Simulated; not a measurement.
# Mn2F4Cs4, a composed functional: a self-consistent calculation at fixed positions

Program: an electronic-structure code (development build), plane waves with its own PAW datasets. The cell is a known structure type with other elements put in, at an estimated volume. It was generated, and needn't be a real material.

## Input

Lengths are in Å, energies in eV and positions fractional. Keys for the starting density, mixing and convergence are left out.

```yaml
crystal:
  lattice:
    - [0.0, 0.0, 6.12322179]
    - [7.24495332, 0.0, 0.0]
    - [3.62247716, 6.57812035, -3.06161089]
  atoms:
    - { symbol: Mn, position: [0.25, 0.0, 0.0] }
    - { symbol: Mn, position: [0.75, 0.0, 0.0] }
    - { symbol: F, position: [0.9047, 0.2732, 0.8094] }
    - { symbol: F, position: [0.0953, 0.7268, 0.1906] }
    - { symbol: F, position: [0.5953, 0.0826, 0.1906] }
    - { symbol: F, position: [0.4047, 0.9174, 0.8094] }
    - { symbol: Cs, position: [0.1504, 0.1924, 0.3008] }
    - { symbol: Cs, position: [0.8496, 0.8076, 0.6992] }
    - { symbol: Cs, position: [0.3496, 0.4932, 0.6992] }
    - { symbol: Cs, position: [0.6504, 0.5068, 0.3008] }
kpoints:
  mp_grid: { grid: [3, 3, 3], shift: [0.0, 0.0, 0.5] }
magnetization:
  spin_polarized: false
scf:
  occupations: { method: fermi_dirac, width: 0.0305 }
  lower_state_search: "off"
hamiltonian:
  pseudopotentials: { kind: paw }
  xc: { exchange: { rpbe: 0.26, rpw86: 0.74 }, correlation: pbe }
basis:
  ecutwfc: 420
```

## Result

- Free energy: -33943.2545 eV per cell, -3394.3255 eV per atom (its zero depends on the PAW datasets)
- Energy extrapolated to zero smearing: -33943.2312 eV per cell
- Valence electrons: 94
- k-points at the start of the run: 8
- Spin: not polarised

Electrons near each atom are the smooth valence density's integral over a sphere (radii in Å: Mn 1.40, F 0.96, Cs 1.40). The spheres may overlap, only waves up to 11 Å⁻¹ are summed, and the values aren't ionic charges.

| Atom | Electrons |
|---|---|
| Mn 1 | 13.93 |
| Mn 2 | 13.93 |
| F 3 | 6.62 |
| F 4 | 6.62 |
| F 5 | 6.62 |
| F 6 | 6.62 |
| Cs 7 | 6.67 |
| Cs 8 | 6.67 |
| Cs 9 | 6.67 |
| Cs 10 | 6.67 |

Long-wave Fourier components of the smooth valence density, as its integral over the cell times exp(-iG·r), in electrons:

| h k l | d, Å | Re | Im |
|---|---|---|---|
| 0 0 1 | 6.578 | 28.8 | 0.00 |
| 0 1 0 | 6.346 | 28.5 | 0.00 |
| 0 1 1 | 6.346 | 28.5 | 0.00 |
| 1 1 1 | 3.812 | 6.68 | 0.00 |
| 1 1 -1 | 3.812 | -6.68 | 0.00 |
| 1 -1 0 | 3.812 | -6.68 | 0.00 |
| 1 -1 -2 | 3.812 | 6.68 | 0.00 |
| 0 1 -1 | 3.752 | 29.9 | 0.00 |
| 0 1 2 | 3.752 | 29.9 | 0.00 |
| 0 2 1 | 3.623 | 1.63 | 0.00 |
| 0 0 2 | 3.289 | -6.62 | 0.00 |
| 0 2 0 | 3.173 | 17.8 | 0.00 |
| 0 2 2 | 3.173 | 17.8 | 0.00 |
| 2 0 -1 | 3.062 | 13.7 | 0.00 |

This state isn't known to be the ground state.
